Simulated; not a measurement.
# Na4Zr2S6, PBE: a self-consistent calculation at fixed positions

Program: an electronic-structure code (development build), plane waves with its own PAW datasets. The cell is a known structure type with other elements put in, then strained and with its atoms displaced. It was generated, and needn't be a real material.

## Input

Lengths are in Å, energies in eV and positions fractional. Keys for the starting density, mixing and convergence are left out.

```yaml
crystal:
  lattice:
    - [6.860771, 0.177492, -0.14596]
    - [3.276473, -5.846094, -0.256802]
    - [2.462967, -0.150311, -6.842312]
  atoms:
    - { symbol: Na, position: [0.007456, 0.973475, 0.001993] }
    - { symbol: Na, position: [0.14176, 0.698674, 0.498326] }
    - { symbol: Na, position: [0.856599, 0.290599, 0.492712] }
    - { symbol: Zr, position: [0.678864, 0.656293, 0.99017] }
    - { symbol: Zr, position: [0.348016, 0.315706, 0.999435] }
    - { symbol: Na, position: [0.509428, 0.982531, 0.486458] }
    - { symbol: S, position: [0.899189, 0.654725, 0.231382] }
    - { symbol: S, position: [0.436623, 0.625234, 0.782618] }
    - { symbol: S, position: [0.06775, 0.3699, 0.770768] }
    - { symbol: S, position: [0.575843, 0.361962, 0.197418] }
    - { symbol: S, position: [0.308552, 0.004313, 0.230766] }
    - { symbol: S, position: [0.728832, 0.981518, 0.779319] }
kpoints:
  mp_grid: { grid: [3, 3, 3], shift: [0.0, 0.5, 0.5] }
magnetization:
  spin_polarized: false
scf:
  occupations: { method: fermi_dirac }
  lower_state_search: "off"
hamiltonian:
  pseudopotentials: { kind: paw }
  xc: pbe
basis:
  ecutwfc: 420
```

## Result

- Free energy: -19742.2721 eV per cell, -1645.1893 eV per atom (its zero depends on the PAW datasets)
- Energy extrapolated to zero smearing: -19742.2721 eV per cell
- Valence electrons: 96
- k-points at the start of the run: 14
- Spin: not polarised

Electrons near each atom are the smooth valence density's integral over a sphere (radii in Å: Na 1.40, Zr 1.40, S 1.32). The spheres may overlap, only waves up to 11 Å⁻¹ are summed, and the values aren't ionic charges.

| Atom | Electrons |
|---|---|
| Na 1 | 8.29 |
| Na 2 | 8.24 |
| Na 3 | 8.23 |
| Zr 4 | 9.90 |
| Zr 5 | 9.83 |
| Na 6 | 8.26 |
| S 7 | 5.31 |
| S 8 | 5.37 |
| S 9 | 5.31 |
| S 10 | 5.41 |
| S 11 | 5.41 |
| S 12 | 5.40 |

Long-wave Fourier components of the smooth valence density, as its integral over the cell times exp(-iG·r), in electrons:

| h k l | d, Å | Re | Im |
|---|---|---|---|
| 0 0 1 | 6.778 | 9.30 | -0.50 |
| 0 1 0 | 5.920 | -0.87 | 1.96 |
| 1 0 0 | 5.800 | -2.35 | 2.52 |
| 1 1 0 | 5.467 | -3.62 | 0.85 |
| 1 0 1 | 5.239 | -5.37 | 1.91 |
| 1 1 1 | 5.199 | -3.47 | 2.42 |
| 0 1 1 | 4.606 | -5.15 | -2.39 |
| 0 1 -1 | 4.325 | -3.65 | 1.34 |
| 1 0 -1 | 3.876 | -2.76 | -0.65 |
| 1 1 -1 | 3.690 | 0.91 | 0.48 |
| 1 -1 0 | 3.469 | 0.12 | -2.44 |
| 1 1 2 | 3.449 | 5.15 | -0.94 |
| 2 1 1 | 3.404 | -1.36 | -2.62 |
| 1 0 2 | 3.397 | 2.48 | -0.38 |

This state isn't known to be the ground state.
